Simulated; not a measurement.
# InS2Rb, PBE with spin-orbit coupling: a self-consistent calculation at fixed positions

Program: an electronic-structure code (development build), plane waves with its own PAW datasets. The cell is a known structure type with other elements put in, then strained and with its atoms displaced. It was generated, and needn't be a real material.

## Input

Lengths are in Å, energies in eV and positions fractional. Keys for the starting density, mixing and convergence are left out.

```yaml
crystal:
  lattice:
    - [1.940747, 3.407438, 0.026518]
    - [-1.904511, 3.386517, 0.016884]
    - [-1.898344, 1.169315, 7.391084]
  atoms:
    - { symbol: In, position: [0.59158, 0.909523, 0.483631] }
    - { symbol: S, position: [0.173182, 0.613795, 0.683263] }
    - { symbol: S, position: [0.73929, 0.564515, 0.284925] }
    - { symbol: Rb, position: [0.96978, 0.974033, 0.035167] }
kpoints:
  mp_grid: { grid: [5, 6, 3], shift: [0.5, 0.5, 0.5] }
magnetization:
  noncollinear: true
  spin_orbit: true
scf:
  occupations: { method: fermi_dirac }
hamiltonian:
  pseudopotentials: { kind: paw_fr }
  xc: pbe
basis:
  ecutwfc: 420
```

## Result

- Free energy: -10673.4241 eV per cell, -2668.3560 eV per atom (its zero depends on the PAW datasets)
- Energy extrapolated to zero smearing: -10673.4240 eV per cell
- Valence electrons: 34
- k-points at the start of the run: 45
- Spin: spinor wavefunctions, with every site's spin moment under 0.01 μB

Electrons near each atom are the smooth valence density's integral over a sphere (radii in Å: In 1.40, S 1.32, Rb 1.40). The spheres may overlap, only waves up to 11 Å⁻¹ are summed, and the values aren't ionic charges.

| Atom | Electrons |
|---|---|
| In 1 | 11.66 |
| S 2 | 5.37 |
| S 3 | 5.59 |
| Rb 4 | 7.57 |

Long-wave Fourier components of the smooth valence density, as the integral over the cell of the density times exp(-iG·r), in electrons:

| h k l | d, Å | Re | Im |
|---|---|---|---|
| 0 0 1 | 7.388 | -7.41 | -3.17 |
| 0 0 2 | 3.694 | 7.55 | -1.59 |
| 1 1 0 | 3.351 | -4.06 | 1.77 |
| 1 0 0 | 3.329 | -0.90 | 5.68 |
| 0 1 1 | 3.295 | -0.64 | -5.68 |
| 1 1 1 | 3.259 | 6.92 | 2.44 |
| 1 0 -1 | 3.208 | 4.44 | -4.25 |
| 0 1 0 | 3.188 | 6.17 | 8.14 |
| 1 0 1 | 2.888 | 14.5 | -1.79 |
| 1 1 -1 | 2.880 | 15.0 | -0.49 |
| 0 1 2 | 2.857 | 12.9 | 2.37 |
| 1 1 2 | 2.713 | -0.26 | -1.88 |
| 1 0 -2 | 2.665 | -0.15 | 6.92 |
| 0 1 -1 | 2.660 | -1.28 | -2.99 |

This state isn't known to be the ground state.
